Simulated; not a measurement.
# O6TmSn, a composed functional: a self-consistent calculation at fixed positions

Program: an electronic-structure code (development build), plane waves with its own PAW datasets. The cell is a known structure type with other elements put in, at an estimated volume. It was generated, and needn't be a real material.

## Input

Lengths are in Å, energies in eV and positions fractional. Keys for the starting density, mixing and convergence are left out.

```yaml
crystal:
  lattice:
    - [5.20307753, 0.0, 0.0]
    - [-2.60153826, 4.50600297, 0.0]
    - [-2.60153826, 1.50200099, 4.62814236]
  atoms:
    - { symbol: O, position: [0.421, 0.981, 0.249] }
    - { symbol: O, position: [0.019, 0.191, 0.249] }
    - { symbol: O, position: [0.809, 0.579, 0.249] }
    - { symbol: O, position: [0.579, 0.019, 0.751] }
    - { symbol: O, position: [0.981, 0.809, 0.751] }
    - { symbol: O, position: [0.191, 0.421, 0.751] }
    - { symbol: Tm, position: [0.5, 0.5, 0.5] }
    - { symbol: Sn, position: [0.0, 0.0, 0.0] }
kpoints:
  mp_grid: { grid: [4, 4, 4], shift: [0.0, 0.0, 0.0] }
magnetization:
  spin_polarized: false
scf:
  occupations: { method: fermi_dirac }
  lower_state_search: "off"
hamiltonian:
  pseudopotentials: { kind: paw }
  xc:
    exchange: { pbe: { weight: 1.0, kappa: 1.21, mu: 0.221 } }
    correlation: pbe
basis:
  ecutwfc: 420
```

## Result

- Free energy: -22354.6223 eV per cell, -2794.3278 eV per atom (its zero depends on the PAW datasets)
- Energy extrapolated to zero smearing: -22354.2488 eV per cell
- Valence electrons: 73
- k-points at the start of the run: 14
- Spin: not polarised

Electrons near each atom are the smooth valence density's integral over a sphere (radii in Å: O 0.95, Tm 1.40, Sn 1.40). The spheres may overlap, only waves up to 11 Å⁻¹ are summed, and the values aren't ionic charges.

| Atom | Electrons |
|---|---|
| O 1 | 5.47 |
| O 2 | 5.47 |
| O 3 | 5.47 |
| O 4 | 5.47 |
| O 5 | 5.47 |
| O 6 | 5.47 |
| Tm 7 | 20.67 |
| Sn 8 | 13.22 |

Long-wave Fourier components of the smooth valence density, as its integral over the cell times exp(-iG·r), in electrons:

| h k l | d, Å | Re | Im |
|---|---|---|---|
| 0 0 1 | 4.628 | -8.13 | 0.00 |
| 0 1 0 | 4.286 | -3.22 | 0.00 |
| 1 0 0 | 4.286 | -3.22 | 0.00 |
| 1 -1 -1 | 4.286 | -3.22 | 0.00 |
| 0 1 1 | 3.780 | 23.6 | 0.00 |
| 1 0 -1 | 3.780 | 23.6 | 0.00 |
| 1 -1 0 | 3.780 | 23.6 | 0.00 |
| 0 1 -1 | 2.750 | 25.2 | 0.00 |
| 1 0 1 | 2.750 | 25.2 | 0.00 |
| 1 -1 -2 | 2.750 | 25.2 | 0.00 |
| 1 1 0 | 2.602 | 10.9 | 0.00 |
| 2 -1 -1 | 2.602 | 10.9 | 0.00 |
| 1 -2 -1 | 2.602 | 10.9 | 0.00 |
| 0 1 2 | 2.364 | -10.4 | 0.00 |

This state isn't known to be the ground state.
